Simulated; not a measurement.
# As2Ni2Li2, a composed functional: a self-consistent calculation at fixed positions

Program: an electronic-structure code (development build), plane waves with its own PAW datasets. The cell is a known structure type with other elements put in, then strained and with its atoms displaced. It was generated, and needn't be a real material.

## Input

Lengths are in Å, energies in eV and positions fractional. Keys for the starting density, mixing and convergence are left out.

```yaml
crystal:
  lattice:
    - [3.706465, -0.009275, 0.007275]
    - [-0.009275, 3.668637, 0.001657]
    - [0.012194, 0.002777, 6.236022]
  atoms:
    - { symbol: As, position: [0.266563, 0.241463, 0.233732] }
    - { symbol: As, position: [0.75645, 0.721336, 0.749259] }
    - { symbol: Ni, position: [0.753664, 0.231463, 0.008127], spin: 2.0 }
    - { symbol: Ni, position: [0.272556, 0.732414, 0.002642], spin: 2.0 }
    - { symbol: Li, position: [0.273332, 0.242417, 0.668981] }
    - { symbol: Li, position: [0.746329, 0.765338, 0.35523] }
kpoints:
  mp_grid: { grid: [5, 5, 3], shift: [0, 0, 0] }
magnetization:
  spin_polarized: true
scf:
  occupations: { method: cold, width: 0.1872 }
hamiltonian:
  pseudopotentials: { kind: paw }
  xc:
    exchange: hjs_pbesol
    correlation: pbesol
    exx: { coeff: 0.213, omega: 0.176 }
basis:
  ecutwfc: 420
```

## Result

- Free energy: -21682.4033 eV per cell, -3613.7339 eV per atom (its zero depends on the PAW datasets)
- Energy extrapolated to zero smearing: -21682.4079 eV per cell
- Valence electrons: 72
- k-points at the start of the run: 38
- Spin: collinear
- Total spin moment of the cell: about 0.9 μB

Electrons near each atom are the smooth valence density's integral over a sphere (radii in Å: As 1.40, Ni 1.38, Li 1.40). The spheres may overlap, only waves up to 11 Å⁻¹ are summed, and the values aren't ionic charges. The spin moments are the program's own, from other spheres that don't overlap.

| Atom | Electrons | Spin moment, μB |
|---|---|---|
| As 1 | 14.34 | 0.00 |
| As 2 | 14.22 | 0.01 |
| Ni 3 | 18.00 | 0.51 |
| Ni 4 | 18.00 | 0.50 |
| Li 5 | 2.86 | 0.00 |
| Li 6 | 2.86 | 0.00 |

Long-wave Fourier components of the smooth valence density, as its integral over the cell times exp(-iG·r), in electrons:

| h k l | d, Å | Re | Im |
|---|---|---|---|
| 0 0 1 | 6.236 | 32.0 | -0.84 |
| 1 0 0 | 3.706 | -2.85 | 0.23 |
| 0 1 0 | 3.669 | -1.03 | -0.16 |
| 1 0 1 | 3.192 | -18.7 | 0.07 |
| 1 0 -1 | 3.181 | 15.4 | -2.54 |
| 0 1 1 | 3.163 | -17.9 | -3.87 |
| 0 1 -1 | 3.161 | 17.8 | 1.23 |
| 0 0 2 | 3.118 | 5.82 | -3.86 |
| 1 -1 0 | 2.614 | -3.55 | 1.38 |
| 1 1 0 | 2.601 | 3.75 | 0.28 |
| 1 -1 1 | 2.413 | -23.5 | 5.47 |
| 1 -1 -1 | 2.409 | -25.7 | 3.72 |
| 1 1 1 | 2.403 | 26.6 | -0.27 |
| 1 1 -1 | 2.397 | 23.3 | 1.56 |

This state isn't known to be the ground state.
